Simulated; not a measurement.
# Li2SnCu, HSE06: a self-consistent calculation at fixed positions

Program: an electronic-structure code (development build), plane waves with its own PAW datasets. The cell is strained, with displaced atoms. It was generated, and needn't be a real material.

## Input

Lengths are in Å, energies in eV and positions fractional. Keys for the starting density, mixing and convergence are left out.

```yaml
crystal:
  lattice:
    - [-0.07084, 3.13833, 3.148434]
    - [3.054032, -0.00832, 3.085914]
    - [3.083082, 3.10486, -0.03737]
  atoms:
    - { symbol: Li, position: [0.416893, 0.525574, 0.558425] }
    - { symbol: Sn, position: [0.99288, 0.908415, 0.069013] }
    - { symbol: Cu, position: [0.796561, 0.674848, 0.795262], spin: 1.0 }
    - { symbol: Li, position: [0.209512, 0.29216, 0.189535] }
kpoints:
  mp_grid: { grid: [3, 3, 3], shift: [0, 0, 0] }
magnetization:
  spin_polarized: true
scf:
  occupations: { method: fermi_dirac, width: 0.0408 }
hamiltonian:
  pseudopotentials: { kind: paw }
  xc: hse06
basis:
  ecutwfc: 420
```

## Result

The hybrid ran on the mesh above. Its free energy and density were then corrected to a 5×5×5 mesh, by adding the change that a PBE run showed between the two meshes.

- Free energy: -13062.5098 eV per cell, -3265.6275 eV per atom (its zero depends on the PAW datasets)
- Valence electrons: 39
- k-points at the start of the run: 14
- Spin: collinear
- Total spin moment of the cell: about 0.2 μB

Electrons near each atom are the smooth valence density's integral over a sphere (radii in Å: Li 1.40, Sn 1.40, Cu 1.40). The spheres may overlap, only waves up to 11 Å⁻¹ are summed, and the values aren't ionic charges. The spin moments are the program's own, from other spheres that don't overlap.

| Atom | Electrons | Spin moment, μB |
|---|---|---|
| Li 1 | 2.90 | 0.00 |
| Sn 2 | 12.45 | 0.02 |
| Cu 3 | 18.65 | 0.02 |
| Li 4 | 3.21 | 0.01 |

Long-wave Fourier components of the smooth valence density, as the integral over the cell of the density times exp(-iG·r), in electrons:

| h k l | d, Å | Re | Im |
|---|---|---|---|
| 1 0 0 | 3.669 | 12.9 | 12.5 |
| 0 0 1 | 3.617 | 11.9 | 9.97 |
| 0 1 0 | 3.572 | -1.89 | 17.4 |
| 1 1 1 | 3.559 | 4.73 | -11.9 |
| 1 1 0 | 3.135 | -7.90 | 2.99 |
| 1 0 1 | 3.126 | -4.27 | 4.07 |
| 0 1 1 | 3.103 | -6.54 | -2.76 |
| 1 0 -1 | 2.241 | 20.3 | 3.65 |
| 2 1 1 | 2.222 | 19.7 | -1.74 |
| 1 -1 0 | 2.217 | 16.5 | -9.76 |
| 0 1 -1 | 2.205 | 14.8 | 12.8 |
| 1 1 2 | 2.188 | 19.4 | -5.54 |
| 1 2 1 | 2.171 | 18.5 | 8.17 |
| 2 1 0 | 1.911 | 1.31 | -7.59 |

This state isn't known to be the ground state. The atoms' spin moments are those before the correction to the finer mesh.
